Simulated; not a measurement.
# K2SiF5, r2SCAN: a self-consistent calculation at fixed positions

Program: an electronic-structure code (development build), plane waves with its own PAW datasets. The cell is a crystal's, with a point defect. It was generated, and needn't be a real material.

## Input

Lengths are in Å, energies in eV and positions fractional. Keys for the starting density, mixing and convergence are left out.

```yaml
crystal:
  lattice:
    - [0.025473, 3.975644, 3.959906]
    - [3.965062, 0.018223, 3.967156]
    - [3.988902, 4.006733, -0.005617]
  atoms:
    - { symbol: K, position: [0.235692, 0.255249, 0.256963] }
    - { symbol: K, position: [0.75195, 0.741488, 0.748999] }
    - { symbol: Si, position: [0.991613, 0.022236, 0.001569] }
    - { symbol: F, position: [0.774714, 0.231229, 0.197165] }
    - { symbol: F, position: [0.211462, 0.789897, 0.213818] }
    - { symbol: F, position: [0.188981, 0.789111, 0.80128] }
    - { symbol: F, position: [0.779558, 0.207541, 0.806827] }
    - { symbol: F, position: [0.815491, 0.777689, 0.221022] }
kpoints:
  mp_grid: { grid: [4, 4, 4], shift: [0.0, 0.5, 0.5] }
magnetization:
  spin_polarized: false
scf:
  occupations: { method: fermi_dirac, width: 0.0172 }
  lower_state_search: "off"
hamiltonian:
  pseudopotentials: { kind: paw }
  xc: r2scan
total_charge: -1
basis:
  ecutwfc: 500
```

## Result

- Free energy: -7774.6583 eV per cell, -971.8323 eV per atom (its zero depends on the PAW datasets)
- Energy extrapolated to zero smearing: -7774.6583 eV per cell
- Valence electrons: 58
- k-points at the start of the run: 32
- Spin: not polarised

Electrons near each atom are the smooth valence density's integral over a sphere (radii in Å: K 1.40, Si 1.40, F 0.96). The spheres may overlap, only waves up to 11 Å⁻¹ are summed, and the values aren't ionic charges.

| Atom | Electrons |
|---|---|
| K 1 | 7.88 |
| K 2 | 7.88 |
| Si 3 | 7.93 |
| F 4 | 6.90 |
| F 5 | 6.85 |
| F 6 | 6.85 |
| F 7 | 6.89 |
| F 8 | 6.88 |

Long-wave Fourier components of the smooth valence density, as its integral over the cell times exp(-iG·r), in electrons:

| h k l | d, Å | Re | Im |
|---|---|---|---|
| 0 0 1 | 4.608 | 10.7 | -6.09 |
| 1 1 1 | 4.600 | 11.0 | 5.38 |
| 0 1 0 | 4.572 | 8.15 | 5.54 |
| 1 0 0 | 4.561 | 11.4 | 5.95 |
| 1 0 1 | 3.982 | -2.92 | 0.28 |
| 1 1 0 | 3.966 | 8.38 | 3.46 |
| 0 1 1 | 3.964 | -2.63 | -0.16 |
| 1 1 2 | 2.827 | -2.42 | -0.83 |
| 0 1 -1 | 2.815 | 6.50 | 0.41 |
| 2 1 1 | 2.805 | 7.30 | 6.08 |
| 1 2 1 | 2.804 | 6.41 | 2.77 |
| 1 0 -1 | 2.803 | 7.38 | 3.36 |
| 1 -1 0 | 2.792 | -3.38 | -2.71 |
| 1 0 2 | 2.409 | -3.05 | -3.47 |

This state isn't known to be the ground state.
